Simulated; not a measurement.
# C2N2K2Ce2Hg2, r2SCAN: a self-consistent calculation at fixed positions

Program: an electronic-structure code (development build), plane waves with its own PAW datasets. The cell is a stack of two films. It was generated, and needn't be a real material.

## Input

Lengths are in Å, energies in eV and positions fractional. Keys for the starting density, mixing and convergence are left out.

```yaml
crystal:
  lattice:
    - [3.882444, -0.000331, -0.000618]
    - [-0.109242, -3.905001, -0.000728]
    - [-0.002611, 0.00313, 16.394121]
  atoms:
    - { symbol: C, position: [0.369504, 0.273811, 0.05442] }
    - { symbol: C, position: [0.271451, 0.276804, 0.284996] }
    - { symbol: "N", position: [0.138143, 0.407848, 0.083317] }
    - { symbol: "N", position: [0.120294, 0.484593, 0.333417] }
    - { symbol: K, position: [0.653579, 0.873899, 0.193483] }
    - { symbol: K, position: [0.621717, 0.929425, 0.420701] }
    - { symbol: Ce, position: [0.583665, 0.475323, 0.66524] }
    - { symbol: Ce, position: [0.547994, 0.484315, 0.902445] }
    - { symbol: Hg, position: [0.081787, 0.970835, 0.546807] }
    - { symbol: Hg, position: [0.036426, 0.006187, 0.788102] }
kpoints:
  mp_grid: { grid: [5, 5, 2], shift: [0.0, 0.5, 0.5] }
magnetization:
  spin_polarized: false
scf:
  occupations: { method: fermi_dirac }
  lower_state_search: standard
hamiltonian:
  pseudopotentials: { kind: paw }
  xc: r2scan
basis:
  ecutwfc: 500
```

## Result

- Free energy: -45193.3139 eV per cell, -4519.3314 eV per atom (its zero depends on the PAW datasets)
- Energy extrapolated to zero smearing: -45193.0232 eV per cell
- Valence electrons: 100
- k-points at the start of the run: 25
- Spin: not polarised

Electrons near each atom are the smooth valence density's integral over a sphere (radii in Å: C 1.06, N 1.02, K 1.40, Ce 1.40, Hg 1.40). The spheres may overlap, only waves up to 11 Å⁻¹ are summed, and the values aren't ionic charges.

| Atom | Electrons |
|---|---|
| C 1 | 4.61 |
| C 2 | 4.11 |
| N 3 | 5.31 |
| N 4 | 5.03 |
| K 5 | 7.83 |
| K 6 | 7.92 |
| Ce 7 | 9.23 |
| Ce 8 | 9.24 |
| Hg 9 | 18.66 |
| Hg 10 | 18.67 |

Long-wave Fourier components of the smooth valence density, as its integral over the cell times exp(-iG·r), in electrons:

| h k l | d, Å | Re | Im |
|---|---|---|---|
| 0 0 1 | 16.394 | -10.6 | 17.1 |
| 0 0 2 | 8.197 | -4.77 | -0.34 |
| 0 0 3 | 5.465 | -14.6 | 0.38 |
| 0 0 4 | 4.098 | 2.59 | -17.1 |
| 0 1 0 | 3.905 | 18.7 | -0.81 |
| 1 0 0 | 3.881 | 11.2 | -7.08 |
| 0 1 -1 | 3.799 | -17.9 | -16.0 |
| 0 1 1 | 3.798 | -15.6 | 1.42 |
| 1 0 -1 | 3.777 | -10.3 | -10.6 |
| 1 0 1 | 3.776 | -8.39 | 13.8 |
| 0 1 -2 | 3.526 | 0.00 | 0.85 |
| 0 1 2 | 3.525 | -0.07 | 0.22 |
| 1 0 -2 | 3.508 | -0.39 | -3.07 |
| 1 0 2 | 3.507 | -4.45 | -5.74 |

This state isn't known to be the ground state.
